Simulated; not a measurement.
# Ti2NOBr2, PBE0: a self-consistent calculation at fixed positions

Program: an electronic-structure code (development build), plane waves with its own PAW datasets. The cell is a crystal's, with a point defect. It was generated, and needn't be a real material.

## Input

Lengths are in Å, energies in eV and positions fractional. Keys for the starting density, mixing and convergence are left out.

```yaml
crystal:
  lattice:
    - [3.696647, -0.001523, 0.001381]
    - [-0.001402, 3.403729, -0.000328]
    - [0.003109, -0.000803, 8.327793]
  atoms:
    - { symbol: Ti, position: [0.232953, 0.697456, 0.094166], spin: 1.0 }
    - { symbol: Ti, position: [0.776183, 0.239482, 0.871966], spin: 1.0 }
    - { symbol: "N", position: [0.279449, 0.330374, 0.946394] }
    - { symbol: O, position: [0.721456, 0.824175, 0.044316] }
    - { symbol: Br, position: [0.208938, 0.237973, 0.332636] }
    - { symbol: Br, position: [0.758996, 0.746724, 0.671759] }
kpoints:
  mp_grid: { grid: [5, 5, 2], shift: [0, 0, 0] }
magnetization:
  spin_polarized: true
scf:
  occupations: { method: fermi_dirac }
hamiltonian:
  pseudopotentials: { kind: paw }
  xc: pbe0
basis:
  ecutwfc: 420
```

## Result

- Free energy: -11527.4062 eV per cell, -1921.2344 eV per atom (its zero depends on the PAW datasets)
- Energy extrapolated to zero smearing: -11527.4062 eV per cell
- Valence electrons: 49
- k-points at the start of the run: 26
- Spin: collinear
- Total spin moment of the cell: about 1.0 μB

Electrons near each atom are the smooth valence density's integral over a sphere (radii in Å: Ti 1.40, N 1.02, O 0.95, Br 1.40). The spheres may overlap, only waves up to 11 Å⁻¹ are summed, and the values aren't ionic charges. The spin moments are the program's own, from other spheres that don't overlap.

| Atom | Electrons | Spin moment, μB |
|---|---|---|
| Ti 1 | 11.75 | 0.03 |
| Ti 2 | 11.58 | 0.65 |
| N 3 | 5.16 | -0.03 |
| O 4 | 5.82 | 0.01 |
| Br 5 | 6.15 | 0.00 |
| Br 6 | 6.31 | 0.00 |

Long-wave Fourier components of the smooth valence density, as its integral over the cell times exp(-iG·r), in electrons:

| h k l | d, Å | Re | Im |
|---|---|---|---|
| 0 0 1 | 8.328 | 20.8 | 1.89 |
| 0 0 2 | 4.164 | 5.96 | 0.79 |
| 1 0 0 | 3.697 | 1.84 | 1.21 |
| 0 1 0 | 3.404 | -1.54 | 0.46 |
| 1 0 1 | 3.380 | -13.8 | -0.10 |
| 1 0 -1 | 3.378 | 13.0 | 0.13 |
| 0 1 -1 | 3.151 | -7.33 | 1.40 |
| 0 1 1 | 3.151 | 4.48 | 1.88 |
| 0 0 3 | 2.776 | 3.16 | -2.65 |
| 1 0 2 | 2.765 | -6.00 | -1.03 |
| 1 0 -2 | 2.763 | 3.38 | -2.81 |
| 0 1 -2 | 2.635 | -19.9 | 2.86 |
| 0 1 2 | 2.635 | 18.8 | 3.93 |
| 1 -1 0 | 2.505 | -2.31 | 6.37 |

This state isn't known to be the ground state. A hybrid can settle in a wrong state on a partly filled d or f shell, so these values are doubtful.
